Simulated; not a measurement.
# O2Na5CuReI, a composed functional: a self-consistent calculation at fixed positions

Program: an electronic-structure code (development build), plane waves with its own PAW datasets. The cell is a crystal's, with a point defect. It was generated, and needn't be a real material.

## Input

Lengths are in Å, energies in eV and positions fractional. Keys for the starting density, mixing and convergence are left out.

```yaml
crystal:
  lattice:
    - [4.968867, -0.013779, 0.079161]
    - [-0.013779, 4.778629, 0.060554]
    - [0.142523, 0.109022, 8.79092]
  atoms:
    - { symbol: O, position: [0.974489, 0.016159, 0.22401] }
    - { symbol: O, position: [0.001036, 0.020559, 0.783669] }
    - { symbol: Na, position: [0.499463, 0.016097, 0.260643] }
    - { symbol: Na, position: [0.008508, 0.511701, 0.255082] }
    - { symbol: Na, position: [0.498733, 0.003016, 0.739097] }
    - { symbol: Na, position: [0.000204, 0.492171, 0.743571] }
    - { symbol: Cu, position: [0.999044, 0.016246, 0.993538] }
    - { symbol: Na, position: [0.999146, 0.001128, 0.496608] }
    - { symbol: Re, position: [0.523954, 0.485254, 0.504391] }
    - { symbol: I, position: [0.53411, 0.539486, 0.030583] }
kpoints:
  mp_grid: { grid: [4, 4, 2], shift: [0.0, 0.0, 0.5] }
magnetization:
  spin_polarized: false
scf:
  occupations: { method: gaussian, width: 0.2034 }
  lower_state_search: "off"
hamiltonian:
  pseudopotentials: { kind: paw }
  xc: { exchange: { rpbe: 0.64, b88: 0.36 }, correlation: pbesol }
basis:
  ecutwfc: 420
```

## Result

- Free energy: -33668.4143 eV per cell, -3366.8414 eV per atom (its zero depends on the PAW datasets)
- Energy extrapolated to zero smearing: -33668.2062 eV per cell
- Valence electrons: 108
- k-points at the start of the run: 16
- Spin: not polarised

Electrons near each atom are the smooth valence density's integral over a sphere (radii in Å: O 0.95, Na 1.40, Cu 1.40, Re 1.40, I 1.40). The spheres may overlap, only waves up to 11 Å⁻¹ are summed, and the values aren't ionic charges.

| Atom | Electrons |
|---|---|
| O 1 | 5.54 |
| O 2 | 5.58 |
| Na 3 | 8.31 |
| Na 4 | 8.33 |
| Na 5 | 8.28 |
| Na 6 | 8.33 |
| Cu 7 | 18.63 |
| Na 8 | 8.31 |
| Re 9 | 13.24 |
| I 10 | 15.13 |

Long-wave Fourier components of the smooth valence density, as its integral over the cell times exp(-iG·r), in electrons:

| h k l | d, Å | Re | Im |
|---|---|---|---|
| 0 0 1 | 8.785 | 11.9 | -2.17 |
| 1 0 0 | 4.967 | 10.7 | 5.22 |
| 0 1 0 | 4.777 | 10.7 | -1.55 |
| 0 0 2 | 4.393 | 7.11 | -3.59 |
| 1 0 1 | 4.385 | 10.9 | 3.92 |
| 1 0 -1 | 4.265 | 8.79 | -1.38 |
| 0 1 1 | 4.242 | 10.1 | 4.86 |
| 0 1 -1 | 4.153 | 7.73 | -0.20 |
| 1 -1 0 | 3.454 | 24.4 | 1.04 |
| 1 1 0 | 3.433 | 23.6 | -6.14 |
| 1 0 2 | 3.344 | -4.95 | 9.89 |
| 0 1 2 | 3.275 | -4.57 | 8.26 |
| 1 1 1 | 3.242 | 13.7 | -7.09 |
| 1 0 -2 | 3.239 | -6.96 | -3.02 |

This state isn't known to be the ground state.
